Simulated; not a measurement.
# PrMn2Au2, PBE: a self-consistent calculation at fixed positions

Program: an electronic-structure code (development build), plane waves with its own PAW datasets. The cell is a known structure type with other elements put in, then strained and with its atoms displaced. It was generated, and needn't be a real material.

## Input

Lengths are in Å, energies in eV and positions fractional. Keys for the starting density, mixing and convergence are left out.

```yaml
crystal:
  lattice:
    - [0.007201, 4.03515, -0.001583]
    - [4.053925, 0.007201, -0.012512]
    - [2.046987, 2.023253, -5.335699]
  atoms:
    - { symbol: Pr, position: [0.955412, 0.004879, 0.992194], spin: 2.0 }
    - { symbol: Mn, position: [0.690096, 0.215186, 0.548691], spin: -4.5 }
    - { symbol: Mn, position: [0.230897, 0.753708, 0.490717], spin: 4.5 }
    - { symbol: Au, position: [0.38875, 0.390454, 0.25255] }
    - { symbol: Au, position: [0.596721, 0.619125, 0.777015] }
kpoints:
  mp_grid: { grid: [5, 5, 4], shift: [0.0, 0.5, 0.0] }
magnetization:
  spin_polarized: true
scf:
  occupations: { method: methfessel_paxton, width: 0.1711 }
hamiltonian:
  pseudopotentials: { kind: paw }
  xc: pbe
basis:
  ecutwfc: 420
```

## Result

- Free energy: -41029.8426 eV per cell, -8205.9685 eV per atom (its zero depends on the PAW datasets)
- Energy extrapolated to zero smearing: -41029.8413 eV per cell
- Valence electrons: 81
- k-points at the start of the run: 51
- Spin: collinear
- Total spin moment of the cell: about -4.8 μB

Electrons near each atom are the smooth valence density's integral over a sphere (radii in Å: Pr 1.40, Mn 1.40, Au 1.40). The spheres may overlap, only waves up to 11 Å⁻¹ are summed, and the values aren't ionic charges. The spin moments are the program's own, from other spheres that don't overlap.

| Atom | Electrons | Spin moment, μB |
|---|---|---|
| Pr 1 | 10.53 | 2.14 |
| Mn 2 | 14.84 | -3.15 |
| Mn 3 | 14.74 | -3.25 |
| Au 4 | 18.32 | -0.19 |
| Au 5 | 18.39 | -0.18 |

Long-wave Fourier components of the smooth valence density, as its integral over the cell times exp(-iG·r), in electrons:

| h k l | d, Å | Re | Im |
|---|---|---|---|
| 0 0 1 | 5.329 | -13.6 | 3.45 |
| 0 1 1 | 3.797 | -10.8 | 2.55 |
| 0 1 0 | 3.781 | -10.6 | 0.67 |
| 1 0 1 | 3.775 | -12.7 | 3.13 |
| 1 0 0 | 3.773 | -17.7 | 0.33 |
| 1 1 1 | 2.865 | 7.47 | -4.64 |
| 1 -1 0 | 2.855 | 7.22 | 0.25 |
| 0 1 2 | 2.680 | 13.2 | -1.86 |
| 1 0 2 | 2.667 | 23.1 | -0.30 |
| 1 0 -1 | 2.665 | 21.2 | 4.75 |
| 0 0 2 | 2.664 | 1.82 | -0.15 |
| 0 1 -1 | 2.664 | 11.5 | -0.87 |
| 1 1 2 | 2.529 | 21.3 | 3.39 |
| 1 -1 -1 | 2.520 | 24.2 | 6.46 |

This state isn't known to be the ground state. An open f shell has many self-consistent states, and a run often ends in a higher one.
